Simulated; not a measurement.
# Rb6F12Tl2, r2SCAN: a self-consistent calculation at fixed positions

Program: an electronic-structure code (development build), plane waves with its own PAW datasets. The cell is strained, with displaced atoms. It was generated, and needn't be a real material.

## Input

Lengths are in Å, energies in eV and positions fractional. Keys for the starting density, mixing and convergence are left out.

```yaml
crystal:
  lattice:
    - [-3.037088, 9.334094, 4.349432]
    - [6.438305, 0.11522, 0.01279]
    - [3.267527, 3.332867, -4.650012]
  atoms:
    - { symbol: Rb, position: [0.267929, 0.499725, 0.251611] }
    - { symbol: Rb, position: [0.737453, 0.509015, 0.735137] }
    - { symbol: F, position: [0.099404, 0.188664, 0.701576] }
    - { symbol: F, position: [0.603162, 0.222337, 0.18589] }
    - { symbol: F, position: [0.405134, 0.794447, 0.799369] }
    - { symbol: F, position: [0.896478, 0.823604, 0.283074] }
    - { symbol: Rb, position: [0.382237, 0.249443, 0.84598] }
    - { symbol: Rb, position: [0.88641, 0.2757, 0.374398] }
    - { symbol: Rb, position: [0.113798, 0.716254, 0.649329] }
    - { symbol: Rb, position: [0.631955, 0.772586, 0.115549] }
    - { symbol: F, position: [0.010669, 0.277037, 0.995445] }
    - { symbol: F, position: [0.509193, 0.280149, 0.502531] }
    - { symbol: F, position: [0.147815, 0.002747, 0.172461] }
    - { symbol: F, position: [0.644084, 0.003172, 0.670792] }
    - { symbol: F, position: [0.005591, 0.713822, 0.973633] }
    - { symbol: F, position: [0.506614, 0.705795, 0.488654] }
    - { symbol: F, position: [0.356685, 0.023749, 0.368214] }
    - { symbol: F, position: [0.86262, 0.984824, 0.888725] }
    - { symbol: Tl, position: [0.995042, 0.993287, 0.018546] }
    - { symbol: Tl, position: [0.501343, 0.992034, 0.498769] }
kpoints:
  mp_grid: { grid: [2, 4, 3], shift: [0.5, 0.5, 0.0] }
magnetization:
  spin_polarized: false
scf:
  occupations: { method: gaussian, width: 0.1141 }
  lower_state_search: "off"
hamiltonian:
  pseudopotentials: { kind: paw }
  xc: r2scan
basis:
  ecutwfc: 500
```

## Result

- Free energy: -52298.8896 eV per cell, -2614.9445 eV per atom (its zero depends on the PAW datasets)
- Energy extrapolated to zero smearing: -52298.8896 eV per cell
- Valence electrons: 164
- k-points at the start of the run: 12
- Spin: not polarised

Electrons near each atom are the smooth valence density's integral over a sphere (radii in Å: Rb 1.40, F 0.96, Tl 1.40). The spheres may overlap, only waves up to 11 Å⁻¹ are summed, and the values aren't ionic charges.

| Atom | Electrons |
|---|---|
| Rb 1 | 7.45 |
| Rb 2 | 7.45 |
| F 3 | 6.82 |
| F 4 | 6.83 |
| F 5 | 6.89 |
| F 6 | 7.04 |
| Rb 7 | 7.49 |
| Rb 8 | 7.47 |
| Rb 9 | 7.54 |
| Rb 10 | 7.53 |
| F 11 | 7.01 |
| F 12 | 6.89 |
| F 13 | 6.82 |
| F 14 | 6.84 |
| F 15 | 6.82 |
| F 16 | 6.85 |
| F 17 | 6.90 |
| F 18 | 7.05 |
| Tl 19 | 14.59 |
| Tl 20 | 13.36 |

Long-wave Fourier components of the smooth valence density, as its integral over the cell times exp(-iG·r), in electrons:

| h k l | d, Å | Re | Im |
|---|---|---|---|
| 1 0 0 | 10.184 | -0.81 | 1.09 |
| 0 0 1 | 5.602 | 1.11 | 0.79 |
| 0 1 1 | 5.575 | 1.38 | 0.23 |
| 1 -1 0 | 5.442 | 3.48 | -0.11 |
| 1 0 1 | 5.323 | 36.5 | 0.73 |
| 0 1 0 | 5.278 | 34.7 | 0.00 |
| 1 -1 -1 | 5.252 | 33.1 | 6.22 |
| 2 0 0 | 5.092 | 37.4 | -1.94 |
| 1 1 1 | 4.595 | 18.9 | 1.29 |
| 1 0 -1 | 4.577 | 37.4 | 3.40 |
| 2 -1 0 | 4.431 | 20.7 | 1.38 |
| 1 1 0 | 4.177 | -0.71 | 1.91 |
| 2 0 1 | 4.152 | 3.34 | 1.92 |
| 2 -1 -1 | 4.095 | 2.48 | 2.09 |

This state isn't known to be the ground state.
